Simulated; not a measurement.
# Rb2VCl4, r2SCAN: a self-consistent calculation at fixed positions

Program: an electronic-structure code (development build), plane waves with its own PAW datasets. The cell is a known structure type with other elements put in, at an estimated volume. It was generated, and needn't be a real material.

## Input

Lengths are in Å, energies in eV and positions fractional. Keys for the starting density, mixing and convergence are left out.

```yaml
crystal:
  lattice:
    - [0.0, 5.20183, 0.0]
    - [5.20183, 0.0, 0.0]
    - [2.600915, 2.600915, -7.97624]
  atoms:
    - { symbol: Rb, position: [0.362, 0.362, 0.276] }
    - { symbol: Rb, position: [0.638, 0.638, 0.724] }
    - { symbol: V, position: [0.0, 0.0, 0.0], spin: 2.0 }
    - { symbol: Cl, position: [0.6544, 0.1544, 0.6912] }
    - { symbol: Cl, position: [0.1544, 0.6544, 0.6912] }
    - { symbol: Cl, position: [0.3456, 0.8456, 0.3088] }
    - { symbol: Cl, position: [0.8456, 0.3456, 0.3088] }
kpoints:
  mp_grid: { grid: [4, 4, 3], shift: [0.5, 0.5, 0.0] }
magnetization:
  spin_polarized: true
scf:
  occupations: { method: fermi_dirac, width: 0.0698 }
hamiltonian:
  pseudopotentials: { kind: paw }
  xc: r2scan
basis:
  ecutwfc: 500
```

## Result

- Free energy: -13809.7637 eV per cell, -1972.8234 eV per atom (its zero depends on the PAW datasets)
- Energy extrapolated to zero smearing: -13809.7303 eV per cell
- Valence electrons: 59
- k-points at the start of the run: 24 (the crystal's symmetry wasn't imposed)
- Spin: collinear
- Total spin moment of the cell: about 3.1 μB

Electrons near each atom are the smooth valence density's integral over a sphere (radii in Å: Rb 1.40, V 1.40, Cl 1.28). The spheres may overlap, only waves up to 11 Å⁻¹ are summed, and the values aren't ionic charges. The spin moments are the program's own, from other spheres that don't overlap.

| Atom | Electrons | Spin moment, μB |
|---|---|---|
| Rb 1 | 7.72 | -0.01 |
| Rb 2 | 7.72 | -0.01 |
| V 3 | 11.23 | 3.19 |
| Cl 4 | 6.25 | -0.06 |
| Cl 5 | 6.25 | -0.07 |
| Cl 6 | 6.25 | -0.06 |
| Cl 7 | 6.25 | -0.07 |

Long-wave Fourier components of the smooth valence density, as its integral over the cell times exp(-iG·r), in electrons:

| h k l | d, Å | Re | Im |
|---|---|---|---|
| 0 0 1 | 7.976 | -0.29 | 0.00 |
| 0 1 0 | 4.946 | 2.02 | 0.00 |
| 0 1 1 | 4.946 | 2.02 | 0.00 |
| 1 0 0 | 4.946 | 2.01 | 0.00 |
| 1 0 1 | 4.946 | 2.00 | 0.00 |
| 0 0 2 | 3.988 | -15.9 | 0.00 |
| 0 1 2 | 3.719 | 18.4 | 0.00 |
| 0 1 -1 | 3.719 | 18.4 | 0.00 |
| 1 0 2 | 3.719 | 18.4 | 0.00 |
| 1 0 -1 | 3.719 | 18.4 | 0.00 |
| 1 1 1 | 3.678 | 1.61 | 0.00 |
| 1 -1 0 | 3.678 | 1.61 | 0.00 |
| 1 1 0 | 3.340 | 13.0 | 0.00 |
| 1 1 2 | 3.340 | 13.0 | 0.00 |

This state isn't known to be the ground state.
